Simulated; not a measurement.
# Na3F3O3Mo, HSE06: a self-consistent calculation at fixed positions

Program: an electronic-structure code (development build), plane waves with its own PAW datasets. The cell matches entry 1532726 of the Crystallography Open Database, at 0.975 times its volume per atom.

## Input

Lengths are in Å, energies in eV and positions fractional. Keys for the starting density, mixing and convergence are left out.

```yaml
crystal:
  lattice:
    - [0.0, -3.186711, 4.584488]
    - [2.692651, -1.704335, -4.584488]
    - [5.788467, 0.0, 0.0]
  atoms:
    - { symbol: Na, position: [0.2275, 0.455, 0.3175] }
    - { symbol: F, position: [0.8246, 0.9566, 0.6908] }
    - { symbol: F, position: [0.3526, 0.1772, 0.6908] }
    - { symbol: F, position: [0.132, 0.4846, 0.6908] }
    - { symbol: O, position: [0.2542, 0.1548, 0.1533] }
    - { symbol: O, position: [0.6919, 0.9461, 0.1533] }
    - { symbol: O, position: [0.9006, 0.5925, 0.1533] }
    - { symbol: Mo, position: [0.0, 0.0, 0.0] }
    - { symbol: Na, position: [0.7349, 0.4698, 0.7953] }
    - { symbol: Na, position: [0.51, 0.02, 0.47] }
kpoints:
  mp_grid: { grid: [3, 3, 2], shift: [0, 0, 0] }
magnetization:
  spin_polarized: false
scf:
  occupations: { method: fermi_dirac }
hamiltonian:
  pseudopotentials: { kind: paw }
  xc: hse06
basis:
  ecutwfc: 420
```

## Result

The hybrid ran on the mesh above. Its free energy and density were then corrected to a 4×5×4 mesh, by adding the change that a PBE run showed between the two meshes.

- Free energy: -13552.1224 eV per cell, -1355.2122 eV per atom (its zero depends on the PAW datasets)
- Valence electrons: 80
- k-points at the start of the run: 10
- Spin: not polarised

Electrons near each atom are the smooth valence density's integral over a sphere (radii in Å: Na 1.40, F 0.96, O 0.95, Mo 1.40). The spheres may overlap, only waves up to 11 Å⁻¹ are summed, and the values aren't ionic charges.

| Atom | Electrons |
|---|---|
| Na 1 | 8.41 |
| F 2 | 6.78 |
| F 3 | 6.78 |
| F 4 | 6.78 |
| O 5 | 5.79 |
| O 6 | 5.79 |
| O 7 | 5.79 |
| Mo 8 | 14.16 |
| Na 9 | 8.38 |
| Na 10 | 8.44 |

Long-wave Fourier components of the smooth valence density, as its integral over the cell times exp(-iG·r), in electrons:

| h k l | d, Å | Re | Im |
|---|---|---|---|
| 0 0 1 | 4.808 | 4.12 | 3.47 |
| 0 1 1 | 4.585 | 8.55 | 0.80 |
| 1 0 0 | 4.585 | 8.55 | -0.80 |
| 1 -1 0 | 4.585 | 8.55 | 0.80 |
| 0 1 0 | 4.016 | 8.41 | -8.58 |
| 1 0 1 | 4.016 | 8.41 | 8.58 |
| 1 -1 -1 | 4.016 | 8.41 | -8.58 |
| 0 1 2 | 2.891 | 20.1 | -5.94 |
| 1 0 -1 | 2.891 | 20.1 | 5.93 |
| 1 -1 1 | 2.891 | 20.1 | -5.93 |
| 1 -2 -1 | 2.792 | 14.7 | -1.95 |
| 1 1 1 | 2.792 | 14.7 | -1.95 |
| 2 -1 0 | 2.792 | 14.7 | 1.95 |
| 0 1 -1 | 2.477 | -1.35 | 4.48 |

This state isn't known to be the ground state.
